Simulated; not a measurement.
# CaO3Ge, BLYP: a self-consistent calculation at fixed positions

Program: an electronic-structure code (development build), plane waves with its own PAW datasets. The system is an isolated atom, molecule or cluster in a periodic box.

## Input

Lengths are in Å, energies in eV and positions fractional. Keys for the starting density, mixing and convergence are left out.

```yaml
crystal:
  lattice:
    - [15.50534, 0.0, 0.0]
    - [0.0, 12.975016, 0.0]
    - [0.0, 0.0, 13.567996]
  atoms:
    - { symbol: Ca, position: [0.562831017, 0.414328804, 0.603779171] }
    - { symbol: O, position: [0.653285714, 0.484805334, 0.478707618] }
    - { symbol: O, position: [0.476951348, 0.561737672, 0.546327402] }
    - { symbol: Ge, position: [0.45062175, 0.585671196, 0.433249082] }
    - { symbol: O, position: [0.346714286, 0.547268696, 0.396220829] }
kpoints:
  mp_grid: { grid: [1, 1, 1], shift: [0.0, 0.0, 0.0] }
magnetization:
  spin_polarized: false
scf:
  occupations: { method: gaussian, width: 0.0226 }
  lower_state_search: "off"
hamiltonian:
  pseudopotentials: { kind: paw }
  xc: blyp
basis:
  ecutwfc: 420
```

## Result

- Free energy: -7830.0143 eV per cell, -1566.0029 eV per atom (its zero depends on the PAW datasets)
- Energy extrapolated to zero smearing: -7830.0073 eV per cell
- Valence electrons: 42
- k-points at the start of the run: 1
- Spin: not polarised

Electrons near each atom are the smooth valence density's integral over a sphere (radii in Å: Ca 1.40, O 0.95, Ge 1.40). The spheres may overlap, only waves up to 11 Å⁻¹ are summed, and the values aren't ionic charges.

| Atom | Electrons |
|---|---|
| Ca 1 | 8.33 |
| O 2 | 5.29 |
| O 3 | 5.74 |
| Ge 4 | 14.07 |
| O 5 | 5.48 |

Long-wave Fourier components of the smooth valence density, as its integral over the cell times exp(-iG·r), in electrons:

| h k l | d, Å | Re | Im |
|---|---|---|---|
| 1 0 0 | 15.505 | -34.3 | -1.47 |
| 0 0 1 | 13.568 | -36.5 | -3.06 |
| 0 1 0 | 12.975 | -37.2 | 5.99 |
| 1 0 1 | 10.211 | 24.2 | 1.86 |
| 1 0 -1 | 10.211 | 35.6 | -0.48 |
| 1 1 0 | 9.951 | 36.1 | -4.28 |
| 1 -1 0 | 9.951 | 24.1 | 6.48 |
| 0 1 1 | 9.377 | 38.0 | -2.77 |
| 0 1 -1 | 9.377 | 26.8 | -8.62 |
| 1 1 1 | 8.024 | -31.1 | 3.02 |
| 1 1 -1 | 8.024 | -31.6 | 6.72 |
| 1 -1 1 | 8.024 | -11.5 | -6.00 |
| 1 -1 -1 | 8.024 | -30.9 | -5.15 |
| 2 0 0 | 7.753 | 17.6 | 3.11 |

This state isn't known to be the ground state.
